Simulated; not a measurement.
# Ge2Zr2Se2, a composed functional: a self-consistent calculation at fixed positions

Program: an electronic-structure code (development build), plane waves with its own PAW datasets. The cell is strained, with displaced atoms. It was generated, and needn't be a real material.

## Input

Lengths are in Å, energies in eV and positions fractional. Keys for the starting density, mixing and convergence are left out.

```yaml
crystal:
  lattice:
    - [3.576545, 0.003201, -0.000125]
    - [0.003201, 3.570949, 0.010961]
    - [-0.000278, 0.024476, 7.971414]
  atoms:
    - { symbol: Ge, position: [0.987803, 0.011585, 0.005814] }
    - { symbol: Ge, position: [0.514383, 0.488184, 0.017503] }
    - { symbol: Zr, position: [0.952704, 0.47095, 0.249846] }
    - { symbol: Zr, position: [0.517232, 0.007067, 0.711505] }
    - { symbol: Se, position: [0.978633, 0.446025, 0.603354] }
    - { symbol: Se, position: [0.504886, 0.023641, 0.384433] }
kpoints:
  mp_grid: { grid: [5, 5, 3], shift: [0.5, 0.5, 0.5] }
magnetization:
  spin_polarized: false
scf:
  occupations: { method: methfessel_paxton, width: 0.0503 }
  lower_state_search: "off"
hamiltonian:
  pseudopotentials: { kind: paw }
  xc: { exchange: rpw86, correlation: lyp }
basis:
  ecutwfc: 420
```

## Result

- Free energy: -28101.5513 eV per cell, -4683.5919 eV per atom (its zero depends on the PAW datasets)
- Energy extrapolated to zero smearing: -28101.5511 eV per cell
- Valence electrons: 84
- k-points at the start of the run: 38
- Spin: not polarised

Electrons near each atom are the smooth valence density's integral over a sphere (radii in Å: Ge 1.40, Zr 1.40, Se 1.40). The spheres may overlap, only waves up to 11 Å⁻¹ are summed, and the values aren't ionic charges.

| Atom | Electrons |
|---|---|
| Ge 1 | 13.50 |
| Ge 2 | 13.56 |
| Zr 3 | 10.48 |
| Zr 4 | 10.28 |
| Se 5 | 15.50 |
| Se 6 | 15.47 |

Long-wave Fourier components of the smooth valence density, as its integral over the cell times exp(-iG·r), in electrons:

| h k l | d, Å | Re | Im |
|---|---|---|---|
| 0 0 1 | 7.971 | 0.49 | -3.14 |
| 0 0 2 | 3.986 | 12.1 | -6.51 |
| 1 0 0 | 3.576 | -0.32 | 6.69 |
| 0 1 0 | 3.571 | 0.62 | -9.04 |
| 0 1 1 | 3.266 | -1.24 | 2.31 |
| 1 0 -1 | 3.263 | 0.50 | -2.70 |
| 1 0 1 | 3.263 | 1.85 | 2.78 |
| 0 1 -1 | 3.251 | -1.58 | 3.55 |
| 0 1 2 | 2.668 | -2.75 | 16.9 |
| 1 0 -2 | 2.662 | -0.23 | 15.9 |
| 1 0 2 | 2.662 | 2.81 | -16.2 |
| 0 0 3 | 2.657 | 30.2 | -1.56 |
| 0 1 -2 | 2.651 | 1.44 | -19.3 |
| 1 1 0 | 2.529 | -9.54 | -4.30 |

This state isn't known to be the ground state.
